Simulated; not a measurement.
# Ba3Bi3Co3, PBE: a self-consistent calculation at fixed positions

Program: an electronic-structure code (development build), plane waves with its own PAW datasets. The cell is a known structure type with other elements put in, at an estimated volume. It was generated, and needn't be a real material.

## Input

Lengths are in Å, energies in eV and positions fractional. Keys for the starting density, mixing and convergence are left out.

```yaml
crystal:
  lattice:
    - [4.11462, 7.126726, 0.0]
    - [-4.11462, 7.126726, 0.0]
    - [0.0, 0.0, 4.876622]
  atoms:
    - { symbol: Ba, position: [0.4195, 0.5805, 0.0] }
    - { symbol: Ba, position: [0.5805, 0.0, 0.0] }
    - { symbol: Ba, position: [0.0, 0.4195, 0.0] }
    - { symbol: Bi, position: [0.0, 0.0, 0.0] }
    - { symbol: Co, position: [0.241, 0.0, 0.5] }
    - { symbol: Co, position: [0.0, 0.759, 0.5] }
    - { symbol: Co, position: [0.759, 0.241, 0.5] }
    - { symbol: Bi, position: [0.6667, 0.6666, 0.5] }
    - { symbol: Bi, position: [0.3333, 0.3334, 0.5] }
kpoints:
  mp_grid: { grid: [3, 3, 4], shift: [0.0, 0.0, 0.5] }
magnetization:
  spin_polarized: false
scf:
  occupations: { method: methfessel_paxton, width: 0.0385 }
  lower_state_search: "off"
hamiltonian:
  pseudopotentials: { kind: paw }
  xc: pbe
basis:
  ecutwfc: 420
```

## Result

- Free energy: -70414.5029 eV per cell, -7823.8337 eV per atom (its zero depends on the PAW datasets)
- Energy extrapolated to zero smearing: -70414.5019 eV per cell
- Valence electrons: 126
- k-points at the start of the run: 8
- Spin: not polarised

Electrons near each atom are the smooth valence density's integral over a sphere (radii in Å: Ba 1.40, Bi 1.40, Co 1.39). The spheres may overlap, only waves up to 11 Å⁻¹ are summed, and the values aren't ionic charges.

| Atom | Electrons |
|---|---|
| Ba 1 | 7.41 |
| Ba 2 | 7.41 |
| Ba 3 | 7.41 |
| Bi 4 | 12.82 |
| Co 5 | 15.97 |
| Co 6 | 15.97 |
| Co 7 | 15.97 |
| Bi 8 | 12.93 |
| Bi 9 | 12.93 |

Long-wave Fourier components of the smooth valence density, as its integral over the cell times exp(-iG·r), in electrons:

| h k l | d, Å | Re | Im |
|---|---|---|---|
| 0 1 0 | 7.127 | 11.8 | 0.00 |
| 1 1 0 | 7.127 | 11.8 | 0.00 |
| 1 0 0 | 7.127 | 11.8 | 0.00 |
| 0 0 1 | 4.877 | -37.8 | 0.00 |
| 1 2 0 | 4.115 | 12.2 | -17.2 |
| 1 -1 0 | 4.115 | 12.2 | -17.2 |
| 2 1 0 | 4.115 | 12.2 | 17.2 |
| 0 1 1 | 4.025 | 0.77 | 0.00 |
| 0 1 -1 | 4.025 | 0.77 | 0.00 |
| 1 0 1 | 4.025 | 0.76 | 0.00 |
| 1 0 -1 | 4.025 | 0.76 | 0.00 |
| 1 1 1 | 4.025 | 0.76 | 0.00 |
| 1 1 -1 | 4.025 | 0.76 | 0.00 |
| 0 2 0 | 3.563 | -4.31 | 0.00 |

This state isn't known to be the ground state.
